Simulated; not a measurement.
# Cu2F4, LDA +U: a self-consistent calculation at fixed positions

Program: an electronic-structure code (development build), plane waves with its own PAW datasets. The cell is a known structure type with other elements put in, at an estimated volume. It was generated, and needn't be a real material.

## Input

Lengths are in Å, energies in eV and positions fractional. Keys for the starting density, mixing and convergence are left out.

```yaml
crystal:
  lattice:
    - [4.80380225, 0.0, 0.0]
    - [0.0, 4.80380225, 0.0]
    - [0.0, 0.0, 3.15778746]
  atoms:
    - { symbol: Cu, position: [0.0, 0.0, 0.0], spin: 1.0 }
    - { symbol: Cu, position: [0.5, 0.5, 0.5], spin: 1.0 }
    - { symbol: F, position: [0.304, 0.304, 0.0] }
    - { symbol: F, position: [0.696, 0.696, 0.0] }
    - { symbol: F, position: [0.804, 0.196, 0.5] }
    - { symbol: F, position: [0.196, 0.804, 0.5] }
kpoints:
  mp_grid: { grid: [4, 4, 6], shift: [0.5, 0.5, 0.0] }
magnetization:
  spin_polarized: true
scf:
  occupations: { method: fermi_dirac, width: 0.062 }
hamiltonian:
  pseudopotentials: { kind: paw }
  xc: lda
  hubbard:
    projectors: all-electron-ortho-atomic
    sites: [{ species: Cu, l: d, u_eff: 4.92 }]
basis:
  ecutwfc: 420
```

## Result

- Free energy: -16281.6759 eV per cell, -2713.6127 eV per atom (its zero depends on the PAW datasets)
- Energy extrapolated to zero smearing: -16281.6758 eV per cell
- Valence electrons: 66
- k-points at the start of the run: 12
- Spin: collinear
- Total spin moment of the cell: about 2.0 μB

Electrons near each atom are the smooth valence density's integral over a sphere (radii in Å: Cu 1.40, F 0.96). The spheres may overlap, only waves up to 11 Å⁻¹ are summed, and the values aren't ionic charges. The spin moments are the program's own, from other spheres that don't overlap.

| Atom | Electrons | Spin moment, μB |
|---|---|---|
| Cu 1 | 18.44 | 0.77 |
| Cu 2 | 18.44 | 0.77 |
| F 3 | 6.68 | 0.11 |
| F 4 | 6.68 | 0.11 |
| F 5 | 6.68 | 0.11 |
| F 6 | 6.68 | 0.11 |

Long-wave Fourier components of the smooth valence density, as its integral over the cell times exp(-iG·r), in electrons:

| h k l | d, Å | Re | Im |
|---|---|---|---|
| 1 1 0 | 3.397 | 32.6 | 0.00 |
| 1 -1 0 | 3.397 | 32.6 | 0.00 |
| 0 1 1 | 2.639 | 20.4 | 0.00 |
| 0 1 -1 | 2.639 | 20.4 | 0.00 |
| 1 0 1 | 2.639 | 20.4 | 0.00 |
| 1 0 -1 | 2.639 | 20.4 | 0.00 |
| 0 2 0 | 2.402 | 11.1 | 0.00 |
| 2 0 0 | 2.402 | 11.1 | 0.00 |
| 1 1 1 | 2.313 | -16.2 | 0.00 |
| 1 1 -1 | 2.313 | -16.2 | 0.00 |
| 1 -1 1 | 2.313 | 16.2 | 0.00 |
| 1 -1 -1 | 2.313 | 16.2 | 0.00 |
| 1 2 0 | 2.148 | 9.95 | 0.00 |
| 1 -2 0 | 2.148 | -9.95 | 0.00 |

This state isn't known to be the ground state.
